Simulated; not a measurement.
# La4Hg8, PBEsol with spin-orbit coupling: a self-consistent calculation at fixed positions

Program: an electronic-structure code (development build), plane waves with its own PAW datasets. The cell is a known structure type with other elements put in, then strained and with its atoms displaced. It was generated, and needn't be a real material.

## Input

Lengths are in Å, energies in eV and positions fractional. Keys for the starting density, mixing and convergence are left out.

```yaml
crystal:
  lattice:
    - [7.597802, -0.030033, -0.072562]
    - [-0.018273, 4.628449, -0.022012]
    - [-0.083693, -0.041727, 8.766156]
  atoms:
    - { symbol: La, position: [0.260498, 0.247018, 0.391629] }
    - { symbol: La, position: [0.23646, 0.763014, 0.899162] }
    - { symbol: La, position: [0.769529, 0.277352, 0.122607] }
    - { symbol: La, position: [0.74621, 0.751906, 0.61797] }
    - { symbol: Hg, position: [0.021201, 0.244184, 0.687435] }
    - { symbol: Hg, position: [0.457574, 0.751301, 0.172992] }
    - { symbol: Hg, position: [0.534915, 0.228436, 0.815116] }
    - { symbol: Hg, position: [0.975718, 0.743573, 0.321306] }
    - { symbol: Hg, position: [0.142705, 0.258649, 0.06756] }
    - { symbol: Hg, position: [0.34622, 0.743884, 0.56793] }
    - { symbol: Hg, position: [0.63649, 0.237609, 0.422358] }
    - { symbol: Hg, position: [0.869215, 0.760516, 0.928746] }
kpoints:
  mp_grid: { grid: [3, 4, 2], shift: [0.0, 0.0, 0.0] }
magnetization:
  noncollinear: true
  spin_orbit: true
scf:
  occupations: { method: fermi_dirac }
hamiltonian:
  pseudopotentials: { kind: paw_fr }
  xc: pbesol
basis:
  ecutwfc: 420
```

## Result

- Free energy: -134332.5400 eV per cell, -11194.3783 eV per atom (its zero depends on the PAW datasets)
- Energy extrapolated to zero smearing: -134332.4278 eV per cell
- Valence electrons: 204
- k-points at the start of the run: 14
- Spin: spinor wavefunctions, with every site's spin moment under 0.01 μB

Electrons near each atom are the smooth valence density's integral over a sphere (radii in Å: La 1.40, Hg 1.40). The spheres may overlap, only waves up to 11 Å⁻¹ are summed, and the values aren't ionic charges.

| Atom | Electrons |
|---|---|
| La 1 | 8.34 |
| La 2 | 8.38 |
| La 3 | 8.32 |
| La 4 | 8.30 |
| Hg 5 | 18.62 |
| Hg 6 | 18.63 |
| Hg 7 | 18.59 |
| Hg 8 | 18.63 |
| Hg 9 | 18.83 |
| Hg 10 | 18.77 |
| Hg 11 | 18.79 |
| Hg 12 | 18.81 |

Long-wave Fourier components of the smooth valence density, as its integral over the cell times exp(-iG·r), in electrons:

| h k l | d, Å | Re | Im |
|---|---|---|---|
| 0 0 1 | 8.765 | 1.33 | -0.17 |
| 1 0 0 | 7.597 | 3.32 | -2.65 |
| 1 0 -1 | 5.796 | 15.0 | -2.35 |
| 1 0 1 | 5.687 | 10.5 | 0.71 |
| 0 1 0 | 4.628 | 2.68 | 0.25 |
| 0 0 2 | 4.382 | 2.89 | 0.94 |
| 0 1 -1 | 4.109 | -13.2 | -3.30 |
| 0 1 1 | 4.077 | 13.4 | 4.40 |
| 1 -1 0 | 3.967 | -6.32 | -0.69 |
| 1 1 0 | 3.938 | 1.24 | 3.60 |
| 1 0 -2 | 3.828 | 22.2 | -5.84 |
| 2 0 0 | 3.798 | 20.6 | 2.19 |
| 1 0 2 | 3.765 | -22.2 | -3.72 |
| 1 1 -1 | 3.617 | -19.2 | -2.08 |

This state isn't known to be the ground state.
